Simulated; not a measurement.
# Ru2Sb8Ba2, PBE: a self-consistent calculation at fixed positions

Program: an electronic-structure code (development build), plane waves with its own PAW datasets. The cell is a known structure type with other elements put in, then strained and with its atoms displaced. It was generated, and needn't be a real material.

## Input

Lengths are in Å, energies in eV and positions fractional. Keys for the starting density, mixing and convergence are left out.

```yaml
crystal:
  lattice:
    - [-0.062109, 7.191411, 0.057754]
    - [7.094865, -0.062109, 0.099583]
    - [3.433864, 3.516796, -5.802087]
  atoms:
    - { symbol: Ru, position: [0.253746, 0.259307, 0.505535] }
    - { symbol: Ru, position: [0.760534, 0.74681, 0.482047] }
    - { symbol: Sb, position: [0.701324, 0.507391, 0.277034] }
    - { symbol: Sb, position: [0.520676, 0.021487, 0.280088] }
    - { symbol: Sb, position: [0.012186, 0.190937, 0.263682] }
    - { symbol: Sb, position: [0.197733, 0.691109, 0.284104] }
    - { symbol: Sb, position: [0.776921, 0.289681, 0.745739] }
    - { symbol: Sb, position: [0.96106, 0.789137, 0.72025] }
    - { symbol: Sb, position: [0.482064, 0.983431, 0.725453] }
    - { symbol: Sb, position: [0.292712, 0.481507, 0.71308] }
    - { symbol: Ba, position: [0.983791, 0.000289, 0.009079] }
    - { symbol: Ba, position: [0.502625, 0.494574, 0.00387] }
kpoints:
  mp_grid: { grid: [3, 3, 3], shift: [0.0, 0.5, 0.0] }
magnetization:
  spin_polarized: false
scf:
  occupations: { method: fermi_dirac }
  lower_state_search: "off"
hamiltonian:
  pseudopotentials: { kind: paw }
  xc: pbe
basis:
  ecutwfc: 420
```

## Result

- Free energy: -75529.3159 eV per cell, -6294.1097 eV per atom (its zero depends on the PAW datasets)
- Energy extrapolated to zero smearing: -75529.1671 eV per cell
- Valence electrons: 172
- k-points at the start of the run: 14
- Spin: not polarised

Electrons near each atom are the smooth valence density's integral over a sphere (radii in Å: Ru 1.40, Sb 1.40, Ba 1.40). The spheres may overlap, only waves up to 11 Å⁻¹ are summed, and the values aren't ionic charges.

| Atom | Electrons |
|---|---|
| Ru 1 | 15.00 |
| Ru 2 | 15.05 |
| Sb 3 | 13.08 |
| Sb 4 | 13.07 |
| Sb 5 | 13.08 |
| Sb 6 | 13.05 |
| Sb 7 | 13.08 |
| Sb 8 | 13.06 |
| Sb 9 | 13.03 |
| Sb 10 | 13.06 |
| Ba 11 | 7.73 |
| Ba 12 | 7.70 |

Long-wave Fourier components of the smooth valence density, as its integral over the cell times exp(-iG·r), in electrons:

| h k l | d, Å | Re | Im |
|---|---|---|---|
| 1 0 0 | 6.179 | -0.63 | 3.61 |
| 0 1 0 | 6.150 | -1.22 | -1.54 |
| 1 0 1 | 6.089 | 1.52 | 1.08 |
| 0 1 1 | 5.998 | 2.98 | -3.43 |
| 0 0 1 | 5.878 | -29.0 | -1.65 |
| 1 -1 0 | 5.094 | 11.1 | -0.87 |
| 1 1 1 | 5.005 | 11.7 | -7.12 |
| 1 1 0 | 3.871 | -8.59 | 5.77 |
| 1 -1 1 | 3.866 | -9.32 | 0.16 |
| 1 -1 -1 | 3.834 | -10.5 | 2.14 |
| 1 1 2 | 3.753 | -8.83 | 0.46 |
| 2 0 1 | 3.595 | -0.13 | -3.42 |
| 0 2 1 | 3.546 | -2.86 | -2.31 |
| 0 1 -1 | 3.472 | 0.67 | -2.51 |

This state isn't known to be the ground state.
